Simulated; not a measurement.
# BaYb, a composed functional: a self-consistent calculation at fixed positions

Program: an electronic-structure code (development build), plane waves with its own PAW datasets. The cell is a known structure type with other elements put in, at an estimated volume. It was generated, and needn't be a real material.

## Input

Lengths are in Å, energies in eV and positions fractional. Keys for the starting density, mixing and convergence are left out.

```yaml
crystal:
  lattice:
    - [3.879979, 0.0, 0.0]
    - [0.0, 3.879979, 0.0]
    - [0.0, 0.0, 3.879979]
  atoms:
    - { symbol: Ba, position: [0.5, 0.5, 0.5] }
    - { symbol: Yb, position: [0.0, 0.0, 0.0] }
kpoints:
  mp_grid: { grid: [5, 5, 5], shift: [0.5, 0.5, 0.5] }
magnetization:
  spin_polarized: false
scf:
  occupations: { method: fermi_dirac }
  lower_state_search: standard
hamiltonian:
  pseudopotentials: { kind: paw }
  xc: { exchange: r2scan, correlation: pbe }
basis:
  ecutwfc: 500
```

## Result

- Free energy: -19765.9507 eV per cell, -9882.9754 eV per atom (its zero depends on the PAW datasets)
- Energy extrapolated to zero smearing: -19765.8795 eV per cell
- Valence electrons: 34
- k-points at the start of the run: 10
- Spin: not polarised

Electrons near each atom are the smooth valence density's integral over a sphere (radii in Å: Ba 1.40, Yb 1.40). The spheres may overlap, only waves up to 11 Å⁻¹ are summed, and the values aren't ionic charges.

| Atom | Electrons |
|---|---|
| Ba 1 | 7.58 |
| Yb 2 | 22.18 |

Long-wave Fourier components of the smooth valence density, as its integral over the cell times exp(-iG·r), in electrons:

| h k l | d, Å | Re | Im |
|---|---|---|---|
| 0 0 1 | 3.880 | 13.7 | 0.00 |
| 0 1 0 | 3.880 | 13.7 | 0.00 |
| 1 0 0 | 3.880 | 13.7 | 0.00 |
| 0 1 1 | 2.744 | 18.3 | 0.00 |
| 0 1 -1 | 2.744 | 18.3 | 0.00 |
| 1 0 1 | 2.744 | 18.3 | 0.00 |
| 1 0 -1 | 2.744 | 18.3 | 0.00 |
| 1 1 0 | 2.744 | 18.3 | 0.00 |
| 1 -1 0 | 2.744 | 18.3 | 0.00 |
| 1 1 1 | 2.240 | 11.7 | 0.00 |
| 1 1 -1 | 2.240 | 11.7 | 0.00 |
| 1 -1 1 | 2.240 | 11.7 | 0.00 |
| 1 -1 -1 | 2.240 | 11.7 | 0.00 |
| 0 0 2 | 1.940 | 12.5 | 0.00 |

This state isn't known to be the ground state.
